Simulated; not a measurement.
# Cu6S8P2, PBE +U: a self-consistent calculation at fixed positions

Program: an electronic-structure code (development build), plane waves with its own PAW datasets. The cell is strained, with displaced atoms. It was generated, and needn't be a real material.

## Input

Lengths are in Å, energies in eV and positions fractional. Keys for the starting density, mixing and convergence are left out.

```yaml
crystal:
  lattice:
    - [6.347431, 0.052315, 0.136899]
    - [0.06017, 7.728231, 0.038922]
    - [0.130965, 0.032374, 6.42826]
  atoms:
    - { symbol: Cu, position: [0.159069, 0.007736, 0.505934], spin: 1.0 }
    - { symbol: Cu, position: [0.831671, 0.496455, 0.008796], spin: 1.0 }
    - { symbol: S, position: [0.316046, 0.259679, 0.380664] }
    - { symbol: S, position: [0.659677, 0.24395, 0.876365] }
    - { symbol: S, position: [0.681666, 0.760535, 0.872141] }
    - { symbol: S, position: [0.331156, 0.730416, 0.364544] }
    - { symbol: P, position: [0.825206, 0.013488, 0.008388] }
    - { symbol: P, position: [0.176005, 0.504423, 0.503318] }
    - { symbol: Cu, position: [0.332636, 0.245824, 0.986259], spin: 1.0 }
    - { symbol: Cu, position: [0.647024, 0.249414, 0.496704], spin: 1.0 }
    - { symbol: Cu, position: [0.666169, 0.745004, 0.475411], spin: 1.0 }
    - { symbol: Cu, position: [0.352792, 0.751159, 0.999654], spin: 1.0 }
    - { symbol: S, position: [0.840707, 0.000324, 0.369938] }
    - { symbol: S, position: [0.157888, 0.493806, 0.85716] }
    - { symbol: S, position: [0.130221, 0.993195, 0.88082] }
    - { symbol: S, position: [0.866494, 0.49781, 0.362656] }
kpoints:
  mp_grid: { grid: [3, 3, 3], shift: [0.5, 0.0, 0.0] }
magnetization:
  spin_polarized: true
scf:
  occupations: { method: fermi_dirac }
hamiltonian:
  pseudopotentials: { kind: paw }
  xc: pbe
  hubbard:
    sites: [{ species: Cu, l: d, u_eff: 6.86 }]
    projectors: all-electron-ortho-atomic
basis:
  ecutwfc: 420
```

## Result

- Free energy: -48478.2204 eV per cell, -3029.8888 eV per atom (its zero depends on the PAW datasets)
- Energy extrapolated to zero smearing: -48478.2159 eV per cell
- Valence electrons: 172
- k-points at the start of the run: 14
- Spin: collinear, with every site's spin moment under 0.01 μB

Electrons near each atom are the smooth valence density's integral over a sphere (radii in Å: Cu 1.40, S 1.32, P 1.39). The spheres may overlap, only waves up to 11 Å⁻¹ are summed, and the values aren't ionic charges.

| Atom | Electrons |
|---|---|
| Cu 1 | 18.61 |
| Cu 2 | 18.68 |
| S 3 | 5.40 |
| S 4 | 5.42 |
| S 5 | 5.31 |
| S 6 | 5.40 |
| P 7 | 4.68 |
| P 8 | 4.72 |
| Cu 9 | 18.67 |
| Cu 10 | 18.57 |
| Cu 11 | 18.61 |
| Cu 12 | 18.60 |
| S 13 | 5.35 |
| S 14 | 5.35 |
| S 15 | 5.46 |
| S 16 | 5.40 |

Long-wave Fourier components of the smooth valence density, as the integral over the cell of the density times exp(-iG·r), in electrons:

| h k l | d, Å | Re | Im |
|---|---|---|---|
| 0 1 0 | 7.727 | -0.36 | -1.61 |
| 0 0 1 | 6.424 | 0.31 | -2.17 |
| 1 0 0 | 6.343 | -14.3 | 0.40 |
| 0 1 1 | 4.963 | -21.5 | 2.82 |
| 1 1 0 | 4.941 | -1.85 | -22.9 |
| 0 1 -1 | 4.917 | -29.2 | -1.37 |
| 1 -1 0 | 4.865 | 3.81 | -21.6 |
| 1 0 1 | 4.611 | 3.72 | -19.7 |
| 1 0 -1 | 4.422 | -5.36 | -20.5 |
| 1 1 1 | 3.992 | -16.0 | -2.98 |
| 1 -1 1 | 3.928 | -13.6 | 2.17 |
| 0 2 0 | 3.864 | -27.3 | -2.70 |
| 1 1 -1 | 3.845 | -10.4 | -4.92 |
| 1 -1 -1 | 3.831 | -17.3 | 1.21 |

This state isn't known to be the ground state.
